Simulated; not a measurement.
# Be2Pd2, PBE: a self-consistent calculation at fixed positions

Program: an electronic-structure code (development build), plane waves with its own PAW datasets. The cell is strained, with displaced atoms. It was generated, and needn't be a real material.

## Input

Lengths are in Å, energies in eV and positions fractional. Keys for the starting density, mixing and convergence are left out.

```yaml
crystal:
  lattice:
    - [5.74484, 0.004053, 0.007943]
    - [0.002027, 2.8826, -0.006492]
    - [0.003971, -0.006492, 2.890748]
  atoms:
    - { symbol: Be, position: [0.988922, 0.011056, 0.954739] }
    - { symbol: Be, position: [0.49164, 0.012894, 0.980334] }
    - { symbol: Pd, position: [0.247398, 0.521098, 0.499693] }
    - { symbol: Pd, position: [0.751979, 0.493489, 0.480304] }
kpoints:
  mp_grid: { grid: [3, 6, 6], shift: [0.5, 0.5, 0.5] }
magnetization:
  spin_polarized: false
scf:
  occupations: { method: fermi_dirac }
  lower_state_search: "off"
hamiltonian:
  pseudopotentials: { kind: paw }
  xc: pbe
basis:
  ecutwfc: 420
```

## Result

- Free energy: -14133.3955 eV per cell, -3533.3489 eV per atom (its zero depends on the PAW datasets)
- Energy extrapolated to zero smearing: -14133.3534 eV per cell
- Valence electrons: 40
- k-points at the start of the run: 54
- Spin: not polarised

Electrons near each atom are the smooth valence density's integral over a sphere (radii in Å: Be 1.31, Pd 1.40). The spheres may overlap, only waves up to 11 Å⁻¹ are summed, and the values aren't ionic charges.

| Atom | Electrons |
|---|---|
| Be 1 | 2.02 |
| Be 2 | 1.96 |
| Pd 3 | 17.45 |
| Pd 4 | 17.46 |

Long-wave Fourier components of the smooth valence density, as its integral over the cell times exp(-iG·r), in electrons:

| h k l | d, Å | Re | Im |
|---|---|---|---|
| 1 0 0 | 5.745 | 0.46 | 0.03 |
| 0 0 1 | 2.891 | -21.5 | -1.18 |
| 0 1 0 | 2.883 | -21.4 | 0.95 |
| 2 0 0 | 2.872 | -21.5 | 0.06 |
| 1 0 1 | 2.585 | 0.94 | 0.13 |
| 1 0 -1 | 2.579 | -1.53 | 0.04 |
| 1 1 0 | 2.578 | 1.48 | -0.05 |
| 1 -1 0 | 2.575 | -2.05 | -0.09 |
| 0 1 -1 | 2.046 | 15.2 | -1.68 |
| 2 0 1 | 2.040 | 15.2 | 1.05 |
| 0 1 1 | 2.037 | 15.0 | 0.27 |
| 2 1 0 | 2.036 | 15.1 | -0.62 |
| 2 0 -1 | 2.035 | 15.1 | -0.89 |
| 2 -1 0 | 2.033 | 15.0 | 0.77 |

This state isn't known to be the ground state.
